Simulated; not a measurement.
# Br6TeCs2, r2SCAN: a self-consistent calculation at fixed positions

Program: an electronic-structure code (development build), plane waves with its own PAW datasets. The cell is a known structure type with other elements put in, at an estimated volume. It was generated, and needn't be a real material.

## Input

Lengths are in Å, energies in eV and positions fractional. Keys for the starting density, mixing and convergence are left out.

```yaml
crystal:
  lattice:
    - [0.0, 5.517315, 5.517315]
    - [5.517315, 0.0, 5.517315]
    - [5.517315, 5.517315, 0.0]
  atoms:
    - { symbol: Br, position: [0.7518, 0.2482, 0.2482] }
    - { symbol: Br, position: [0.2482, 0.7518, 0.2482] }
    - { symbol: Br, position: [0.2482, 0.7518, 0.7518] }
    - { symbol: Br, position: [0.7518, 0.2482, 0.7518] }
    - { symbol: Br, position: [0.2482, 0.2482, 0.7518] }
    - { symbol: Br, position: [0.7518, 0.7518, 0.2482] }
    - { symbol: Te, position: [0.0, 0.0, 0.0] }
    - { symbol: Cs, position: [0.25, 0.25, 0.25] }
    - { symbol: Cs, position: [0.75, 0.75, 0.75] }
kpoints:
  mp_grid: { grid: [3, 3, 3], shift: [0.0, 0.0, 0.0] }
magnetization:
  spin_polarized: false
scf:
  occupations: { method: cold, width: 0.045 }
  lower_state_search: "off"
hamiltonian:
  pseudopotentials: { kind: paw }
  xc: r2scan
basis:
  ecutwfc: 500
```

## Result

- Free energy: -35135.0221 eV per cell, -3903.8913 eV per atom (its zero depends on the PAW datasets)
- Energy extrapolated to zero smearing: -35135.0221 eV per cell
- Valence electrons: 76
- k-points at the start of the run: 4
- Spin: not polarised

Electrons near each atom are the smooth valence density's integral over a sphere (radii in Å: Br 1.40, Te 1.40, Cs 1.40). The spheres may overlap, only waves up to 11 Å⁻¹ are summed, and the values aren't ionic charges.

| Atom | Electrons |
|---|---|
| Br 1 | 6.05 |
| Br 2 | 6.05 |
| Br 3 | 6.05 |
| Br 4 | 6.05 |
| Br 5 | 6.05 |
| Br 6 | 6.05 |
| Te 7 | 13.75 |
| Cs 8 | 6.67 |
| Cs 9 | 6.67 |

Long-wave Fourier components of the smooth valence density, as its integral over the cell times exp(-iG·r), in electrons:

| h k l | d, Å | Re | Im |
|---|---|---|---|
| 0 0 1 | 6.371 | 14.1 | 0.00 |
| 0 1 0 | 6.371 | 14.1 | 0.00 |
| 1 0 0 | 6.371 | 14.1 | 0.00 |
| 1 1 1 | 6.371 | 14.1 | 0.00 |
| 0 1 1 | 5.517 | 11.5 | 0.00 |
| 1 0 1 | 5.517 | 11.5 | 0.00 |
| 1 1 0 | 5.517 | 11.5 | 0.00 |
| 0 1 -1 | 3.901 | 11.6 | 0.00 |
| 1 0 -1 | 3.901 | 11.6 | 0.00 |
| 1 1 2 | 3.901 | 11.6 | 0.00 |
| 1 2 1 | 3.901 | 11.6 | 0.00 |
| 1 -1 0 | 3.901 | 11.6 | 0.00 |
| 2 1 1 | 3.901 | 11.6 | 0.00 |
| 0 1 2 | 3.327 | 9.89 | 0.00 |

This state isn't known to be the ground state.
